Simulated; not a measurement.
# Co2N4C2Se2Ge2Hf2, a composed functional: a self-consistent calculation at fixed positions

Program: an electronic-structure code (development build), plane waves with its own PAW datasets. The cell is a stack of two films. It was generated, and needn't be a real material.

## Input

Lengths are in Å, energies in eV and positions fractional. Keys for the starting density, mixing and convergence are left out.

```yaml
crystal:
  lattice:
    - [3.395545, -0.007998, -0.006379]
    - [-0.0213, 9.048943, 0.051523]
    - [-0.012109, 0.036727, 6.438256]
  atoms:
    - { symbol: Co, position: [0.441901, 0.009786, 0.068342] }
    - { symbol: Co, position: [0.433481, 0.517247, 0.065498] }
    - { symbol: "N", position: [0.431993, 0.890054, 0.337123] }
    - { symbol: "N", position: [0.930176, 0.391693, 0.199898] }
    - { symbol: "N", position: [0.432384, 0.631633, 0.338851] }
    - { symbol: "N", position: [0.926988, 0.131409, 0.199939] }
    - { symbol: C, position: [0.436308, 0.766239, 0.333388] }
    - { symbol: C, position: [0.937062, 0.263819, 0.199061] }
    - { symbol: Se, position: [0.320581, 0.814937, 0.861782] }
    - { symbol: Se, position: [0.813067, 0.534131, 0.721202] }
    - { symbol: Ge, position: [0.815384, 0.129509, 0.654999] }
    - { symbol: Ge, position: [0.318479, 0.214293, 0.928642] }
    - { symbol: Hf, position: [0.317735, 0.353284, 0.517665] }
    - { symbol: Hf, position: [0.81554, 0.825166, 0.535846] }
kpoints:
  mp_grid: { grid: [5, 2, 3], shift: [0.5, 0.5, 0.0] }
magnetization:
  spin_polarized: false
scf:
  occupations: { method: gaussian, width: 0.0129 }
  lower_state_search: "off"
hamiltonian:
  pseudopotentials: { kind: paw }
  xc: { exchange: b88, correlation: vwn5 }
basis:
  ecutwfc: 420
```

## Result

- Free energy: -63801.3055 eV per cell, -4557.2361 eV per atom (its zero depends on the PAW datasets)
- Energy extrapolated to zero smearing: -63801.3048 eV per cell
- Valence electrons: 174
- k-points at the start of the run: 15
- Spin: not polarised

Electrons near each atom are the smooth valence density's integral over a sphere (radii in Å: Co 1.39, N 1.02, C 1.06, Se 1.40, Ge 1.40, Hf 1.40). The spheres may overlap, only waves up to 11 Å⁻¹ are summed, and the values aren't ionic charges.

| Atom | Electrons |
|---|---|
| Co 1 | 17.07 |
| Co 2 | 16.39 |
| N 3 | 5.87 |
| N 4 | 5.53 |
| N 5 | 5.34 |
| N 6 | 5.41 |
| C 7 | 6.17 |
| C 8 | 5.82 |
| Se 9 | 15.27 |
| Se 10 | 15.21 |
| Ge 11 | 13.11 |
| Ge 12 | 13.39 |
| Hf 13 | 23.92 |
| Hf 14 | 24.58 |

Long-wave Fourier components of the smooth valence density, as its integral over the cell times exp(-iG·r), in electrons:

| h k l | d, Å | Re | Im |
|---|---|---|---|
| 0 1 0 | 9.048 | -0.28 | -2.30 |
| 0 0 1 | 6.438 | -8.78 | 13.7 |
| 0 1 1 | 5.274 | 3.40 | -7.16 |
| 0 1 -1 | 5.218 | 9.83 | -6.06 |
| 0 2 0 | 4.524 | -2.11 | 21.1 |
| 0 2 1 | 3.722 | 28.2 | -40.6 |
| 0 2 -1 | 3.682 | 23.5 | -19.2 |
| 1 0 0 | 3.396 | -25.8 | -9.48 |
| 0 0 2 | 3.219 | 29.4 | -22.9 |
| 1 -1 0 | 3.184 | 18.5 | 11.4 |
| 1 1 0 | 3.174 | -14.6 | 3.73 |
| 0 1 2 | 3.044 | -9.71 | -0.98 |
| 0 1 -2 | 3.022 | 19.5 | -7.02 |
| 0 3 0 | 3.016 | -33.3 | -3.27 |

This state isn't known to be the ground state.
